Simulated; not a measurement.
# Au2Cd8Cu2, r2SCAN: a self-consistent calculation at fixed positions

Program: an electronic-structure code (development build), plane waves with its own PAW datasets. The cell is a known structure type with other elements put in, at an estimated volume. It was generated, and needn't be a real material.

## Input

Lengths are in Å, energies in eV and positions fractional. Keys for the starting density, mixing and convergence are left out.

```yaml
crystal:
  lattice:
    - [4.317245, 0.0, 0.0]
    - [0.0, 7.445698, 0.0]
    - [-0.470358, 0.0, 8.083916]
  atoms:
    - { symbol: Au, position: [0.5, 0.0, 0.0] }
    - { symbol: Au, position: [0.5, 0.5, 0.0] }
    - { symbol: Cd, position: [0.0742, 0.25, 0.6384] }
    - { symbol: Cd, position: [0.9258, 0.75, 0.3616] }
    - { symbol: Cd, position: [0.4162, 0.0013, 0.6951] }
    - { symbol: Cd, position: [0.5838, 0.5013, 0.3049] }
    - { symbol: Cd, position: [0.5838, 0.9987, 0.3049] }
    - { symbol: Cd, position: [0.4162, 0.4987, 0.6951] }
    - { symbol: Cu, position: [0.9752, 0.25, 0.3423] }
    - { symbol: Cu, position: [0.0248, 0.75, 0.6577] }
    - { symbol: Cd, position: [0.1445, 0.25, 0.0623] }
    - { symbol: Cd, position: [0.8555, 0.75, 0.9377] }
kpoints:
  mp_grid: { grid: [4, 3, 3], shift: [0.0, 0.5, 0.5] }
magnetization:
  spin_polarized: false
scf:
  occupations: { method: cold, width: 0.0586 }
  lower_state_search: "off"
hamiltonian:
  pseudopotentials: { kind: paw }
  xc: r2scan
basis:
  ecutwfc: 500
```

## Result

- Free energy: -105727.1549 eV per cell, -8810.5962 eV per atom (its zero depends on the PAW datasets)
- Energy extrapolated to zero smearing: -105727.1547 eV per cell
- Valence electrons: 236
- k-points at the start of the run: 14
- Spin: not polarised

Electrons near each atom are the smooth valence density's integral over a sphere (radii in Å: Au 1.40, Cd 1.40, Cu 1.40). The spheres may overlap, only waves up to 11 Å⁻¹ are summed, and the values aren't ionic charges.

| Atom | Electrons |
|---|---|
| Au 1 | 18.17 |
| Au 2 | 18.17 |
| Cd 3 | 19.02 |
| Cd 4 | 19.02 |
| Cd 5 | 18.98 |
| Cd 6 | 18.98 |
| Cd 7 | 18.98 |
| Cd 8 | 18.98 |
| Cu 9 | 18.59 |
| Cu 10 | 18.59 |
| Cd 11 | 18.95 |
| Cd 12 | 18.95 |

Long-wave Fourier components of the smooth valence density, as its integral over the cell times exp(-iG·r), in electrons:

| h k l | d, Å | Re | Im |
|---|---|---|---|
| 0 0 1 | 8.084 | 0.51 | 0.00 |
| 0 1 1 | 5.477 | -15.2 | 0.00 |
| 0 1 -1 | 5.477 | 15.2 | 0.00 |
| 1 0 0 | 4.310 | -4.24 | 0.00 |
| 0 0 2 | 4.042 | -15.7 | 0.00 |
| 1 0 -1 | 3.898 | -62.9 | 0.00 |
| 1 1 0 | 3.730 | -33.0 | 0.00 |
| 1 -1 0 | 3.730 | 33.0 | 0.00 |
| 0 2 0 | 3.723 | -4.12 | 0.00 |
| 1 0 1 | 3.715 | 7.13 | 0.00 |
| 0 1 2 | 3.552 | -22.0 | 0.00 |
| 0 1 -2 | 3.552 | 22.0 | 0.00 |
| 1 1 -1 | 3.454 | -2.49 | 0.00 |
| 1 -1 -1 | 3.454 | 2.49 | 0.00 |

This state isn't known to be the ground state.
